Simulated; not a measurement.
# Mo2Tl4, revPBE: a self-consistent calculation at fixed positions

Program: an electronic-structure code (development build), plane waves with its own PAW datasets. The cell is a known structure type with other elements put in, at an estimated volume. It was generated, and needn't be a real material.

## Input

Lengths are in Å, energies in eV and positions fractional. Keys for the starting density, mixing and convergence are left out.

```yaml
crystal:
  lattice:
    - [-3.16035, 3.16035, 2.703453]
    - [3.16035, -3.16035, 2.703453]
    - [3.16035, 3.16035, -2.703453]
  atoms:
    - { symbol: Mo, position: [0.25, 0.25, 0.0] }
    - { symbol: Mo, position: [0.75, 0.75, 0.0] }
    - { symbol: Tl, position: [0.6529, 0.1529, 0.8058] }
    - { symbol: Tl, position: [0.1529, 0.3471, 0.5] }
    - { symbol: Tl, position: [0.3471, 0.8471, 0.1942] }
    - { symbol: Tl, position: [0.8471, 0.6529, 0.5] }
kpoints:
  mp_grid: { grid: [5, 5, 4], shift: [0.5, 0.5, 0.0] }
magnetization:
  spin_polarized: false
scf:
  occupations: { method: fermi_dirac }
  lower_state_search: "off"
hamiltonian:
  pseudopotentials: { kind: paw }
  xc: revpbe
basis:
  ecutwfc: 420
```

## Result

- Free energy: -55734.2831 eV per cell, -9289.0472 eV per atom (its zero depends on the PAW datasets)
- Energy extrapolated to zero smearing: -55734.2264 eV per cell
- Valence electrons: 80
- k-points at the start of the run: 33
- Spin: not polarised

Electrons near each atom are the smooth valence density's integral over a sphere (radii in Å: Mo 1.40, Tl 1.40). The spheres may overlap, only waves up to 11 Å⁻¹ are summed, and the values aren't ionic charges.

| Atom | Electrons |
|---|---|
| Mo 1 | 12.98 |
| Mo 2 | 12.98 |
| Tl 3 | 11.67 |
| Tl 4 | 11.67 |
| Tl 5 | 11.67 |
| Tl 6 | 11.67 |

Long-wave Fourier components of the smooth valence density, as its integral over the cell times exp(-iG·r), in electrons:

| h k l | d, Å | Re | Im |
|---|---|---|---|
| 0 0 1 | 4.469 | 8.67 | 0.00 |
| 1 -1 0 | 4.469 | 8.67 | 0.00 |
| 1 -1 1 | 3.160 | 6.33 | 0.00 |
| 1 -1 -1 | 3.160 | 6.33 | 0.00 |
| 1 1 -1 | 2.704 | 10.7 | 0.00 |
| 0 1 1 | 2.505 | 17.0 | 0.00 |
| 0 1 -2 | 2.505 | -17.0 | 0.00 |
| 1 0 1 | 2.505 | -17.0 | 0.00 |
| 1 0 -2 | 2.505 | 17.0 | 0.00 |
| 1 -2 0 | 2.505 | -17.0 | 0.00 |
| 1 -2 1 | 2.505 | 17.0 | 0.00 |
| 2 -1 0 | 2.505 | 17.0 | 0.00 |
| 2 -1 -1 | 2.505 | -17.0 | 0.00 |
| 0 2 -1 | 2.313 | -17.4 | 0.00 |

This state isn't known to be the ground state.
